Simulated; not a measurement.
# F6CsBrI, PBE: a self-consistent calculation at fixed positions

Program: an electronic-structure code (development build), plane waves with its own PAW datasets. The cell is a crystal's, with a point defect. It was generated, and needn't be a real material.

## Input

Lengths are in Å, energies in eV and positions fractional. Keys for the starting density, mixing and convergence are left out.

```yaml
crystal:
  lattice:
    - [5.61482, -0.034832, -0.06583]
    - [-0.670316, 5.499987, 0.091255]
    - [-0.696162, -0.614652, 5.538052]
  atoms:
    - { symbol: F, position: [0.096179, 0.801594, 0.705858] }
    - { symbol: F, position: [0.709242, 0.087281, 0.806205] }
    - { symbol: F, position: [0.823937, 0.708435, 0.084669] }
    - { symbol: F, position: [0.932248, 0.184449, 0.303359] }
    - { symbol: F, position: [0.311424, 0.912049, 0.193632] }
    - { symbol: F, position: [0.180627, 0.311018, 0.917182] }
    - { symbol: Cs, position: [0.543442, 0.527254, 0.518666] }
    - { symbol: Br, position: [0.010391, 0.998461, 0.006782] }
    - { symbol: I, position: [0.055632, 0.590522, 0.934813] }
kpoints:
  mp_grid: { grid: [3, 4, 3], shift: [0.5, 0.0, 0.5] }
magnetization:
  spin_polarized: false
scf:
  occupations: { method: fermi_dirac, width: 0.0828 }
  lower_state_search: "off"
hamiltonian:
  pseudopotentials: { kind: paw }
  xc: pbe
total_charge: 1
basis:
  ecutwfc: 420
```

## Result

- Free energy: -20805.9765 eV per cell, -2311.7752 eV per atom (its zero depends on the PAW datasets)
- Energy extrapolated to zero smearing: -20805.9353 eV per cell
- Valence electrons: 74
- k-points at the start of the run: 19
- Spin: not polarised

Electrons near each atom are the smooth valence density's integral over a sphere (radii in Å: F 0.96, Cs 1.40, Br 1.40, I 1.40). The spheres may overlap, only waves up to 11 Å⁻¹ are summed, and the values aren't ionic charges.

| Atom | Electrons |
|---|---|
| F 1 | 6.82 |
| F 2 | 6.56 |
| F 3 | 6.88 |
| F 4 | 6.58 |
| F 5 | 6.62 |
| F 6 | 6.87 |
| Cs 7 | 6.66 |
| Br 8 | 6.74 |
| I 9 | 16.45 |

Long-wave Fourier components of the smooth valence density, as its integral over the cell times exp(-iG·r), in electrons:

| h k l | d, Å | Re | Im |
|---|---|---|---|
| 0 0 1 | 5.538 | 23.3 | 6.06 |
| 1 0 0 | 5.510 | 24.8 | -4.11 |
| 0 1 0 | 5.471 | -0.97 | 8.93 |
| 1 0 -1 | 4.228 | 17.8 | -9.55 |
| 1 -1 0 | 4.185 | -5.81 | -2.24 |
| 0 1 -1 | 4.094 | -0.15 | 11.4 |
| 0 1 1 | 3.717 | -3.98 | 0.18 |
| 1 0 1 | 3.648 | 18.8 | -0.99 |
| 1 1 0 | 3.637 | 0.47 | 7.30 |
| 1 -1 -1 | 3.401 | -6.90 | 3.19 |
| 1 1 -1 | 3.292 | 2.09 | 11.6 |
| 1 -1 1 | 3.280 | -4.88 | -7.00 |
| 1 1 1 | 2.838 | -33.9 | 7.64 |
| 0 0 2 | 2.769 | -0.14 | 6.55 |

This state isn't known to be the ground state.
